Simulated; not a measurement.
# Na2TeC2, a composed functional: a self-consistent calculation at fixed positions

Program: an electronic-structure code (development build), plane waves with its own PAW datasets. The cell is strained, with displaced atoms. It was generated, and needn't be a real material.

## Input

Lengths are in Å, energies in eV and positions fractional. Keys for the starting density, mixing and convergence are left out.

```yaml
crystal:
  lattice:
    - [-2.957101, 2.806222, 2.943678]
    - [2.887698, -2.911438, 2.979482]
    - [2.978514, 2.932851, -3.048871]
  atoms:
    - { symbol: Na, position: [0.735316, 0.267393, 0.511668] }
    - { symbol: Na, position: [0.240653, 0.733383, 0.503662] }
    - { symbol: Te, position: [0.496492, 0.50281, 0.012991] }
    - { symbol: C, position: [0.879567, 0.85632, 0.977833] }
    - { symbol: C, position: [0.12341, 0.105327, 0.015203] }
kpoints:
  mp_grid: { grid: [5, 5, 5], shift: [0.0, 0.0, 0.5] }
magnetization:
  spin_polarized: false
scf:
  occupations: { method: gaussian, width: 0.0915 }
  lower_state_search: "off"
hamiltonian:
  pseudopotentials: { kind: paw }
  xc: { exchange: { rpw86: 0.62, pbe: 0.38 }, correlation: pbe }
basis:
  ecutwfc: 420
```

## Result

- Free energy: -10500.4311 eV per cell, -2100.0862 eV per atom (its zero depends on the PAW datasets)
- Energy extrapolated to zero smearing: -10500.4311 eV per cell
- Valence electrons: 42
- k-points at the start of the run: 63
- Spin: not polarised

Electrons near each atom are the smooth valence density's integral over a sphere (radii in Å: Na 1.40, Te 1.40, C 1.06). The spheres may overlap, only waves up to 11 Å⁻¹ are summed, and the values aren't ionic charges.

| Atom | Electrons |
|---|---|
| Na 1 | 8.22 |
| Na 2 | 8.21 |
| Te 3 | 14.18 |
| C 4 | 3.99 |
| C 5 | 3.99 |

Long-wave Fourier components of the smooth valence density, as its integral over the cell times exp(-iG·r), in electrons:

| h k l | d, Å | Re | Im |
|---|---|---|---|
| 1 0 -1 | 4.216 | -6.32 | -1.30 |
| 0 1 -1 | 4.195 | -5.83 | -0.23 |
| 0 1 0 | 4.118 | -9.06 | 0.72 |
| 0 0 1 | 4.115 | 3.06 | -0.10 |
| 1 -1 0 | 4.087 | 3.17 | -1.49 |
| 1 0 0 | 4.047 | -7.55 | -0.31 |
| 1 1 -1 | 2.959 | -2.92 | -0.71 |
| 1 -1 -1 | 2.932 | 26.3 | 2.04 |
| 1 -1 1 | 2.868 | 26.1 | -0.46 |
| 1 1 -2 | 2.452 | 20.6 | 3.41 |
| 1 0 -2 | 2.428 | -5.16 | -1.66 |
| 0 2 -1 | 2.408 | 19.8 | 0.96 |
| 0 1 -2 | 2.406 | -5.08 | -0.92 |
| 2 -1 -1 | 2.387 | -6.52 | -1.87 |

This state isn't known to be the ground state.
